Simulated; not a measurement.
# Ni8P8, r2SCAN: a self-consistent calculation at fixed positions

Program: an electronic-structure code (development build), plane waves with its own PAW datasets. The cell is a slab in vacuum. It was generated, and needn't be a real material.

## Input

Lengths are in Å, energies in eV and positions fractional. Keys for the starting density, mixing and convergence are left out.

```yaml
crystal:
  lattice:
    - [8.12859, 0.0, 0.0]
    - [-0.03477, 5.849333, 0.0]
    - [0.0, 0.0, 20.38379268]
  atoms:
    - { symbol: Ni, position: [0.618157, 0.206539, 0.51963939] }
    - { symbol: Ni, position: [0.921933, 0.288254, 0.42329226] }
    - { symbol: Ni, position: [0.892286, 0.692923, 0.57164515] }
    - { symbol: Ni, position: [0.22839, 0.804426, 0.48774434] }
    - { symbol: Ni, position: [0.718065, 0.824825, 0.47812977] }
    - { symbol: Ni, position: [0.380462, 0.68063, 0.5763433] }
    - { symbol: Ni, position: [0.434932, 0.327452, 0.42921562] }
    - { symbol: Ni, position: [0.083734, 0.186748, 0.51864675] }
    - { symbol: P, position: [0.12687, 0.063272, 0.41699796] }
    - { symbol: P, position: [0.674255, 0.459992, 0.44960371] }
    - { symbol: P, position: [0.024553, 0.5367, 0.49581864] }
    - { symbol: P, position: [0.482397, 0.961043, 0.4620273] }
    - { symbol: P, position: [0.186052, 0.941784, 0.58300204] }
    - { symbol: P, position: [0.651502, 0.543144, 0.55739154] }
    - { symbol: P, position: [0.299366, 0.443571, 0.51444168] }
    - { symbol: P, position: [0.836701, 0.041097, 0.54290212] }
kpoints:
  mp_grid: { grid: [3, 3, 1], shift: [0.5, 0.5, 0.0] }
magnetization:
  spin_polarized: false
scf:
  occupations: { method: fermi_dirac }
  lower_state_search: "off"
hamiltonian:
  pseudopotentials: { kind: paw }
  xc: r2scan
efield:
  axis: 3
  dipole_correction: true
basis:
  ecutwfc: 500
```

## Result

- Free energy: -52832.1403 eV per cell, -3302.0088 eV per atom (its zero depends on the PAW datasets)
- Energy extrapolated to zero smearing: -52831.9552 eV per cell
- Valence electrons: 184
- k-points at the start of the run: 5
- Spin: not polarised

Electrons near each atom are the smooth valence density's integral over a sphere (radii in Å: Ni 1.38, P 1.39). The spheres may overlap, only waves up to 11 Å⁻¹ are summed, and the values aren't ionic charges.

| Atom | Electrons |
|---|---|
| Ni 1 | 18.59 |
| Ni 2 | 17.83 |
| Ni 3 | 18.06 |
| Ni 4 | 18.39 |
| Ni 5 | 18.32 |
| Ni 6 | 18.04 |
| Ni 7 | 17.89 |
| Ni 8 | 18.52 |
| P 9 | 4.60 |
| P 10 | 5.15 |
| P 11 | 5.09 |
| P 12 | 4.84 |
| P 13 | 4.78 |
| P 14 | 4.97 |
| P 15 | 5.24 |
| P 16 | 5.15 |

Long-wave Fourier components of the smooth valence density, as its integral over the cell times exp(-iG·r), in electrons:

| h k l | d, Å | Re | Im |
|---|---|---|---|
| 0 0 1 | 20.384 | -172 | 1.18 |
| 0 0 2 | 10.192 | 139 | -2.12 |
| 1 0 0 | 8.128 | 2.50 | 1.80 |
| 1 0 1 | 7.550 | -0.30 | -1.39 |
| 1 0 -1 | 7.550 | -3.79 | -2.80 |
| 0 0 3 | 6.795 | -93.8 | 2.67 |
| 1 0 2 | 6.355 | -1.95 | 0.82 |
| 1 0 -2 | 6.355 | 3.83 | 4.54 |
| 0 1 0 | 5.849 | -0.64 | -1.59 |
| 0 1 1 | 5.622 | -22.6 | 0.51 |
| 0 1 -1 | 5.622 | 20.6 | 2.50 |
| 1 0 3 | 5.213 | 3.22 | 0.74 |
| 1 0 -3 | 5.213 | -2.88 | -6.54 |
| 0 0 4 | 5.096 | 48.2 | -2.83 |

This state isn't known to be the ground state.
